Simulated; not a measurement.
# Na4S6Ge2, r2SCAN: a self-consistent calculation at fixed positions

Program: an electronic-structure code (development build), plane waves with its own PAW datasets. The cell is a known structure type with other elements put in, then strained and with its atoms displaced. It was generated, and needn't be a real material.

## Input

Lengths are in Å, energies in eV and positions fractional. Keys for the starting density, mixing and convergence are left out.

```yaml
crystal:
  lattice:
    - [0.158692, 7.204006, 0.076003]
    - [5.976404, -3.463747, -0.054406]
    - [0.014879, -0.060055, -5.681192]
  atoms:
    - { symbol: Na, position: [0.496986, 0.326478, 0.990149] }
    - { symbol: Na, position: [0.472239, 0.646881, 0.489273] }
    - { symbol: Na, position: [0.165496, 0.66714, 0.021289] }
    - { symbol: Na, position: [0.840627, 0.304286, 0.473516] }
    - { symbol: S, position: [0.124918, 0.015676, 0.071369] }
    - { symbol: S, position: [0.895519, 0.028923, 0.579096] }
    - { symbol: S, position: [0.445197, 0.278476, 0.511545] }
    - { symbol: S, position: [0.54041, 0.705763, 0.00138] }
    - { symbol: S, position: [0.170835, 0.741284, 0.520346] }
    - { symbol: S, position: [0.814412, 0.254482, 0.985063] }
    - { symbol: Ge, position: [0.158797, 0.979681, 0.454287] }
    - { symbol: Ge, position: [0.892541, 0.055387, 0.013504] }
kpoints:
  mp_grid: { grid: [3, 3, 3], shift: [0.5, 0.5, 0.5] }
magnetization:
  spin_polarized: false
scf:
  occupations: { method: fermi_dirac }
  lower_state_search: "off"
hamiltonian:
  pseudopotentials: { kind: paw }
  xc: r2scan
basis:
  ecutwfc: 500
```

## Result

- Free energy: -19996.7401 eV per cell, -1666.3950 eV per atom (its zero depends on the PAW datasets)
- Energy extrapolated to zero smearing: -19996.7401 eV per cell
- Valence electrons: 100
- k-points at the start of the run: 14
- Spin: not polarised

Electrons near each atom are the smooth valence density's integral over a sphere (radii in Å: Na 1.40, S 1.32, Ge 1.40). The spheres may overlap, only waves up to 11 Å⁻¹ are summed, and the values aren't ionic charges.

| Atom | Electrons |
|---|---|
| Na 1 | 8.48 |
| Na 2 | 8.42 |
| Na 3 | 8.37 |
| Na 4 | 8.59 |
| S 5 | 6.01 |
| S 6 | 5.55 |
| S 7 | 5.53 |
| S 8 | 5.34 |
| S 9 | 6.19 |
| S 10 | 6.19 |
| Ge 11 | 14.41 |
| Ge 12 | 14.46 |

Long-wave Fourier components of the smooth valence density, as its integral over the cell times exp(-iG·r), in electrons:

| h k l | d, Å | Re | Im |
|---|---|---|---|
| 1 0 0 | 6.312 | 10.8 | -5.07 |
| 1 -1 0 | 6.067 | 6.57 | 1.59 |
| 0 1 0 | 6.051 | 15.7 | -5.38 |
| 0 0 1 | 5.680 | 0.52 | -5.28 |
| 1 0 -1 | 4.255 | 5.89 | 12.7 |
| 1 -1 -1 | 4.191 | 4.52 | 10.0 |
| 1 0 1 | 4.190 | -2.36 | 6.38 |
| 0 1 1 | 4.154 | 0.34 | -6.93 |
| 0 1 -1 | 4.129 | -1.56 | -1.21 |
| 1 -1 1 | 4.104 | -1.57 | 9.11 |
| 2 -1 0 | 3.599 | -31.2 | 1.35 |
| 1 1 0 | 3.588 | 43.8 | -3.35 |
| 1 -2 0 | 3.454 | 23.1 | -0.32 |
| 2 0 0 | 3.156 | 7.41 | 3.54 |

This state isn't known to be the ground state.
